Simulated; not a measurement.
# Eu3Hg6SiCaO4Li2, PBE: a self-consistent calculation at fixed positions

Program: an electronic-structure code (development build), plane waves with its own PAW datasets. The cell is a stack of two films. It was generated, and needn't be a real material.

## Input

Lengths are in Å, energies in eV and positions fractional. Keys for the starting density, mixing and convergence are left out.

```yaml
crystal:
  lattice:
    - [4.545803, 0.104772, -0.141918]
    - [2.247931, 3.969017, -0.112834]
    - [-0.673705, -0.245632, 21.971912]
  atoms:
    - { symbol: Eu, position: [0.294466, 0.700395, 0.125099] }
    - { symbol: Eu, position: [0.291483, 0.722498, 0.375484] }
    - { symbol: Eu, position: [0.280112, 0.723772, 0.623586] }
    - { symbol: Hg, position: [0.617339, 0.048378, 0.190386] }
    - { symbol: Hg, position: [0.620278, 0.063918, 0.435987] }
    - { symbol: Hg, position: [0.621167, 0.055157, 0.692222] }
    - { symbol: Hg, position: [0.921001, 0.390861, 0.060027] }
    - { symbol: Hg, position: [0.953181, 0.378492, 0.312076] }
    - { symbol: Hg, position: [0.923471, 0.381707, 0.562957] }
    - { symbol: Si, position: [0.461358, 0.119308, 0.861992] }
    - { symbol: Ca, position: [0.109806, 0.798607, 0.972407] }
    - { symbol: O, position: [0.386899, 0.462406, 0.869165] }
    - { symbol: O, position: [0.064463, 0.169724, 0.856003] }
    - { symbol: O, position: [0.639484, 0.932241, 0.789566] }
    - { symbol: O, position: [0.630224, 0.903155, 0.937234] }
    - { symbol: Li, position: [0.770812, 0.483046, 0.915183] }
    - { symbol: Li, position: [0.096307, 0.784838, 0.805294] }
kpoints:
  mp_grid: { grid: [5, 5, 1], shift: [0.5, 0.0, 0.5] }
magnetization:
  spin_polarized: false
scf:
  occupations: { method: fermi_dirac }
  lower_state_search: "off"
hamiltonian:
  pseudopotentials: { kind: paw }
  xc: pbe
basis:
  ecutwfc: 420
```

## Result

- Free energy: -114296.8987 eV per cell, -6723.3470 eV per atom (its zero depends on the PAW datasets)
- Energy extrapolated to zero smearing: -114295.5412 eV per cell
- Valence electrons: 215
- k-points at the start of the run: 13
- Spin: not polarised

Electrons near each atom are the smooth valence density's integral over a sphere (radii in Å: Eu 1.40, Hg 1.40, Si 1.40, Ca 1.40, O 0.95, Li 1.40). The spheres may overlap, only waves up to 11 Å⁻¹ are summed, and the values aren't ionic charges.

| Atom | Electrons |
|---|---|
| Eu 1 | 14.83 |
| Eu 2 | 14.82 |
| Eu 3 | 14.81 |
| Hg 4 | 18.59 |
| Hg 5 | 18.62 |
| Hg 6 | 18.64 |
| Hg 7 | 18.69 |
| Hg 8 | 18.60 |
| Hg 9 | 18.62 |
| Si 10 | 6.76 |
| Ca 11 | 8.58 |
| O 12 | 5.99 |
| O 13 | 5.75 |
| O 14 | 5.67 |
| O 15 | 5.72 |
| Li 16 | 4.06 |
| Li 17 | 3.52 |

Long-wave Fourier components of the smooth valence density, as its integral over the cell times exp(-iG·r), in electrons:

| h k l | d, Å | Re | Im |
|---|---|---|---|
| 0 0 1 | 21.937 | -6.85 | -11.4 |
| 0 0 2 | 10.968 | 3.66 | -11.6 |
| 0 0 3 | 7.312 | 12.0 | -6.10 |
| 0 0 4 | 5.484 | -42.8 | 0.77 |
| 0 0 5 | 4.387 | 5.82 | 2.03 |
| 1 1 0 | 3.955 | -3.94 | 4.27 |
| 1 1 -1 | 3.936 | 10.9 | -1.62 |
| 0 1 0 | 3.916 | 9.21 | -4.88 |
| 1 0 0 | 3.901 | -0.83 | 13.7 |
| 1 0 -1 | 3.869 | 7.12 | 2.98 |
| 0 1 -1 | 3.869 | -0.62 | -4.75 |
| 1 1 1 | 3.849 | -9.27 | -2.98 |
| 0 1 1 | 3.841 | -7.98 | 19.2 |
| 1 0 1 | 3.813 | 6.49 | -12.4 |

This state isn't known to be the ground state.
